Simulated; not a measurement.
# Cs4F8O2Te2, PBE: a self-consistent calculation at fixed positions

Program: an electronic-structure code (development build), plane waves with its own PAW datasets. The cell is strained, with displaced atoms. It was generated, and needn't be a real material.

## Input

Lengths are in Å, energies in eV and positions fractional. Keys for the starting density, mixing and convergence are left out.

```yaml
crystal:
  lattice:
    - [6.637436, -0.025654, 0.011093]
    - [3.346768, -7.2437, 0.082282]
    - [-0.011881, 0.07517, -7.170908]
  atoms:
    - { symbol: Cs, position: [0.569438, 0.871173, 0.765702] }
    - { symbol: Cs, position: [0.421421, 0.132466, 0.264216] }
    - { symbol: F, position: [0.105749, 0.206414, 0.955846] }
    - { symbol: F, position: [0.883973, 0.783958, 0.41987] }
    - { symbol: F, position: [0.311419, 0.804427, 0.056096] }
    - { symbol: F, position: [0.673323, 0.229163, 0.545745] }
    - { symbol: F, position: [0.877027, 0.765311, 0.067969] }
    - { symbol: F, position: [0.105092, 0.225288, 0.542084] }
    - { symbol: F, position: [0.686104, 0.238588, 0.936046] }
    - { symbol: F, position: [0.340291, 0.793417, 0.462447] }
    - { symbol: Cs, position: [0.271231, 0.50204, 0.752301] }
    - { symbol: Cs, position: [0.765386, 0.487907, 0.258294] }
    - { symbol: O, position: [0.746994, 0.476208, 0.750893] }
    - { symbol: O, position: [0.222038, 0.561522, 0.22494] }
    - { symbol: Te, position: [0.899759, 0.199214, 0.751583] }
    - { symbol: Te, position: [0.105973, 0.793296, 0.237899] }
kpoints:
  mp_grid: { grid: [3, 3, 3], shift: [0.0, 0.5, 0.0] }
magnetization:
  spin_polarized: false
scf:
  occupations: { method: cold, width: 0.0149 }
hamiltonian:
  pseudopotentials: { kind: paw }
  xc: pbe
basis:
  ecutwfc: 420
```

## Result

- Free energy: -44252.0730 eV per cell, -2765.7546 eV per atom (its zero depends on the PAW datasets)
- Energy extrapolated to zero smearing: -44252.0730 eV per cell
- Valence electrons: 136
- k-points at the start of the run: 14
- Spin: not polarised

Electrons near each atom are the smooth valence density's integral over a sphere (radii in Å: Cs 1.40, F 0.96, O 0.95, Te 1.40). The spheres may overlap, only waves up to 11 Å⁻¹ are summed, and the values aren't ionic charges.

| Atom | Electrons |
|---|---|
| Cs 1 | 6.71 |
| Cs 2 | 6.70 |
| F 3 | 6.72 |
| F 4 | 6.74 |
| F 5 | 6.77 |
| F 6 | 6.72 |
| F 7 | 6.73 |
| F 8 | 6.70 |
| F 9 | 6.79 |
| F 10 | 6.67 |
| Cs 11 | 6.70 |
| Cs 12 | 6.70 |
| O 13 | 5.58 |
| O 14 | 5.88 |
| Te 15 | 14.53 |
| Te 16 | 15.18 |

Long-wave Fourier components of the smooth valence density, as its integral over the cell times exp(-iG·r), in electrons:

| h k l | d, Å | Re | Im |
|---|---|---|---|
| 0 1 0 | 7.229 | 2.77 | 0.64 |
| 0 0 1 | 7.170 | 1.52 | -1.71 |
| 1 1 0 | 6.050 | 19.9 | -3.88 |
| 1 0 0 | 6.015 | 18.8 | 0.58 |
| 0 1 -1 | 5.145 | -35.3 | 3.11 |
| 0 1 1 | 5.038 | 34.6 | 1.55 |
| 1 1 -1 | 4.651 | -19.7 | -3.09 |
| 1 0 1 | 4.621 | -18.1 | -5.05 |
| 1 1 1 | 4.597 | 22.1 | 4.06 |
| 1 0 -1 | 4.595 | 23.0 | 2.63 |
| 1 2 0 | 3.914 | -20.7 | -5.95 |
| 1 -1 0 | 3.886 | -18.1 | -2.34 |
| 0 2 0 | 3.615 | -44.3 | 0.91 |
| 0 0 2 | 3.585 | -10.4 | -0.27 |

This state isn't known to be the ground state.
